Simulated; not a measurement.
# H12N4, PBE: a self-consistent calculation at fixed positions

Program: an electronic-structure code (development build), plane waves with its own PAW datasets. The cell is a known structure type with other elements put in, then strained and with its atoms displaced. It was generated, and needn't be a real material.

## Input

Lengths are in Å, energies in eV and positions fractional. Keys for the starting density, mixing and convergence are left out.

```yaml
crystal:
  lattice:
    - [0.008281, 3.901035, 3.887067]
    - [3.882573, -0.01717, 3.912519]
    - [3.862611, 3.906525, 0.002792]
  atoms:
    - { symbol: H, position: [0.994018, 0.99765, 0.007195] }
    - { symbol: H, position: [0.496685, 0.985912, 0.009599] }
    - { symbol: H, position: [0.003954, 0.004959, 0.497299] }
    - { symbol: H, position: [0.013119, 0.48011, 0.000965] }
    - { symbol: H, position: [0.25949, 0.240409, 0.248222] }
    - { symbol: H, position: [0.250479, 0.761774, 0.741159] }
    - { symbol: H, position: [0.248526, 0.268288, 0.731481] }
    - { symbol: H, position: [0.766756, 0.251678, 0.722277] }
    - { symbol: H, position: [0.752161, 0.244587, 0.252851] }
    - { symbol: H, position: [0.738787, 0.744131, 0.769355] }
    - { symbol: H, position: [0.259426, 0.738601, 0.247788] }
    - { symbol: H, position: [0.754169, 0.745066, 0.244568] }
    - { symbol: "N", position: [0.505963, 0.49579, 0.517444] }
    - { symbol: "N", position: [0.995952, 0.509082, 0.494395] }
    - { symbol: "N", position: [0.496918, 0.498256, 0.000463] }
    - { symbol: "N", position: [0.495266, 0.007403, 0.493143] }
kpoints:
  mp_grid: { grid: [4, 4, 4], shift: [0.0, 0.0, 0.0] }
magnetization:
  spin_polarized: false
scf:
  occupations: { method: fermi_dirac }
  lower_state_search: "off"
hamiltonian:
  pseudopotentials: { kind: paw }
  xc: pbe
basis:
  ecutwfc: 420
```

## Result

- Free energy: -1692.1757 eV per cell, -105.7610 eV per atom (its zero depends on the PAW datasets)
- Energy extrapolated to zero smearing: -1692.0224 eV per cell
- Valence electrons: 32
- k-points at the start of the run: 36
- Spin: not polarised

Electrons near each atom are the smooth valence density's integral over a sphere (radii in Å: H 0.66, N 1.02). The spheres may overlap, only waves up to 11 Å⁻¹ are summed, and the values aren't ionic charges.

| Atom | Electrons |
|---|---|
| H 1 | 0.43 |
| H 2 | 0.43 |
| H 3 | 0.44 |
| H 4 | 0.43 |
| H 5 | 0.41 |
| H 6 | 0.40 |
| H 7 | 0.41 |
| H 8 | 0.41 |
| H 9 | 0.40 |
| H 10 | 0.40 |
| H 11 | 0.40 |
| H 12 | 0.40 |
| N 13 | 4.19 |
| N 14 | 4.18 |
| N 15 | 4.17 |
| N 16 | 4.18 |

Long-wave Fourier components of the smooth valence density, as the integral over the cell of the density times exp(-iG·r), in electrons:

| h k l | d, Å | Re | Im |
|---|---|---|---|
| 0 1 0 | 4.519 | -6.74 | -0.15 |
| 1 1 1 | 4.493 | 6.64 | 0.69 |
| 0 0 1 | 4.488 | -6.77 | -0.01 |
| 1 0 0 | 4.480 | -6.68 | -0.01 |
| 1 0 1 | 3.912 | -0.05 | -0.47 |
| 1 1 0 | 3.898 | 0.00 | 0.03 |
| 0 1 1 | 3.868 | -0.02 | -0.28 |
| 0 1 -1 | 2.769 | -0.11 | 0.67 |
| 1 2 1 | 2.756 | 0.10 | -0.05 |
| 1 -1 0 | 2.755 | -0.08 | -0.37 |
| 2 1 1 | 2.753 | 0.08 | -0.56 |
| 1 1 2 | 2.747 | 0.04 | -1.08 |
| 1 0 -1 | 2.736 | -0.14 | 0.12 |
| 1 -1 1 | 2.363 | 4.15 | 1.16 |

This state isn't known to be the ground state.
